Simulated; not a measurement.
# EuCu, a composed functional: a self-consistent calculation at fixed positions

Program: an electronic-structure code (development build), plane waves with its own PAW datasets. The system is an isolated atom, molecule or cluster in a periodic box.

## Input

Lengths are in Å, energies in eV and positions fractional. Keys for the starting density, mixing and convergence are left out.

```yaml
crystal:
  lattice:
    - [10.500456, 0.0, 0.0]
    - [0.0, 10.47001, 0.0]
    - [0.0, 0.0, 11.820395]
  atoms:
    - { symbol: Eu, position: [0.111723, 0.080529, 0.578787] }
    - { symbol: Cu, position: [0.92594, 0.072298, 0.33051] }
kpoints:
  mp_grid: { grid: [1, 1, 1], shift: [0.0, 0.0, 0.0] }
magnetization:
  spin_polarized: false
scf:
  occupations: { method: fermi_dirac }
  lower_state_search: "off"
hamiltonian:
  pseudopotentials: { kind: paw }
  xc: { exchange: { rpbe: 0.44, rpw86: 0.56 }, correlation: lda }
basis:
  ecutwfc: 420
```

## Result

- Free energy: -15545.6190 eV per cell, -7772.8095 eV per atom (its zero depends on the PAW datasets)
- Energy extrapolated to zero smearing: -15545.3888 eV per cell
- Valence electrons: 36
- k-points at the start of the run: 1
- Spin: not polarised

Electrons near each atom are the smooth valence density's integral over a sphere (radii in Å: Eu 1.40, Cu 1.40). The spheres may overlap, only waves up to 11 Å⁻¹ are summed, and the values aren't ionic charges.

| Atom | Electrons |
|---|---|
| Eu 1 | 14.65 |
| Cu 2 | 18.03 |

Long-wave Fourier components of the smooth valence density, as its integral over the cell times exp(-iG·r), in electrons:

| h k l | d, Å | Re | Im |
|---|---|---|---|
| 0 0 1 | 11.820 | -23.1 | -8.95 |
| 1 0 0 | 10.501 | 28.8 | -1.73 |
| 0 1 0 | 10.470 | 30.6 | -15.8 |
| 1 0 1 | 7.850 | -6.27 | -4.43 |
| 1 0 -1 | 7.850 | -29.8 | 13.4 |
| 0 1 1 | 7.838 | -23.1 | 2.13 |
| 0 1 -1 | 7.838 | -16.0 | 18.5 |
| 1 1 0 | 7.414 | 23.5 | -13.7 |
| 1 -1 0 | 7.414 | 25.6 | 11.6 |
| 1 1 1 | 6.281 | -6.69 | -1.62 |
| 1 1 -1 | 6.281 | -19.6 | 24.8 |
| 1 -1 1 | 6.281 | -3.83 | -7.35 |
| 1 -1 -1 | 6.281 | -31.3 | -1.62 |
| 0 0 2 | 5.910 | -1.67 | 3.40 |

This state isn't known to be the ground state.
